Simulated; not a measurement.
# Pb4Fe3O8Cl, PBE: a self-consistent calculation at fixed positions

Program: an electronic-structure code (development build), plane waves with its own PAW datasets. The cell is strained, with displaced atoms. It was generated, and needn't be a real material.

## Input

Lengths are in Å, energies in eV and positions fractional. Keys for the starting density, mixing and convergence are left out.

```yaml
crystal:
  lattice:
    - [3.85528, -0.044218, -0.004917]
    - [-0.044218, 3.830575, -0.006162]
    - [-0.019205, -0.024065, 14.854349]
  atoms:
    - { symbol: Pb, position: [0.067458, 0.008033, 0.006066] }
    - { symbol: Pb, position: [0.948243, 0.994199, 0.230606] }
    - { symbol: Pb, position: [0.997839, 0.071277, 0.497212] }
    - { symbol: Pb, position: [0.033223, 0.990587, 0.753185] }
    - { symbol: Fe, position: [0.537745, 0.518864, 0.356186] }
    - { symbol: Fe, position: [0.534063, 0.465797, 0.607939] }
    - { symbol: Fe, position: [0.47439, 0.453908, 0.879314] }
    - { symbol: O, position: [0.469748, 0.008446, 0.345739] }
    - { symbol: O, position: [0.994845, 0.46695, 0.344482] }
    - { symbol: O, position: [0.459282, 0.529757, 0.469328] }
    - { symbol: O, position: [0.505979, 0.994135, 0.601385] }
    - { symbol: O, position: [0.954891, 0.517645, 0.616058] }
    - { symbol: O, position: [0.480154, 0.497035, 0.753776] }
    - { symbol: O, position: [0.503455, 0.010533, 0.920084] }
    - { symbol: O, position: [0.032698, 0.477237, 0.919133] }
    - { symbol: Cl, position: [0.556202, 0.543509, 0.113283] }
kpoints:
  mp_grid: { grid: [5, 5, 2], shift: [0.0, 0.0, 0.0] }
magnetization:
  spin_polarized: false
scf:
  occupations: { method: fermi_dirac }
  lower_state_search: "off"
hamiltonian:
  pseudopotentials: { kind: paw }
  xc: pbe
basis:
  ecutwfc: 420
```

## Result

- Free energy: -66678.8766 eV per cell, -4167.4298 eV per atom (its zero depends on the PAW datasets)
- Energy extrapolated to zero smearing: -66678.5974 eV per cell
- Valence electrons: 159
- k-points at the start of the run: 26
- Spin: not polarised

Electrons near each atom are the smooth valence density's integral over a sphere (radii in Å: Pb 1.40, Fe 1.40, O 0.95, Cl 1.28). The spheres may overlap, only waves up to 11 Å⁻¹ are summed, and the values aren't ionic charges.

| Atom | Electrons |
|---|---|
| Pb 1 | 12.11 |
| Pb 2 | 11.87 |
| Pb 3 | 11.88 |
| Pb 4 | 11.77 |
| Fe 5 | 17.08 |
| Fe 6 | 17.06 |
| Fe 7 | 16.62 |
| O 8 | 5.62 |
| O 9 | 5.65 |
| O 10 | 5.68 |
| O 11 | 5.68 |
| O 12 | 5.75 |
| O 13 | 5.59 |
| O 14 | 5.71 |
| O 15 | 5.69 |
| Cl 16 | 6.24 |

Long-wave Fourier components of the smooth valence density, as its integral over the cell times exp(-iG·r), in electrons:

| h k l | d, Å | Re | Im |
|---|---|---|---|
| 0 0 1 | 14.854 | -14.7 | 11.4 |
| 0 0 2 | 7.427 | 5.62 | 17.3 |
| 0 0 3 | 4.951 | 13.6 | 19.5 |
| 1 0 0 | 3.854 | -16.5 | 0.63 |
| 0 1 0 | 3.830 | -15.6 | -7.91 |
| 1 0 -1 | 3.733 | 3.58 | 0.04 |
| 1 0 1 | 3.729 | 17.0 | -16.1 |
| 0 0 4 | 3.714 | -16.9 | -6.92 |
| 0 1 -1 | 3.712 | 6.64 | 9.63 |
| 0 1 1 | 3.706 | 16.8 | -7.05 |
| 1 0 -2 | 3.425 | -8.47 | 7.20 |
| 1 0 2 | 3.417 | 5.57 | -16.6 |
| 0 1 -2 | 3.409 | -3.18 | 6.88 |
| 0 1 2 | 3.399 | 3.20 | -16.4 |

This state isn't known to be the ground state.
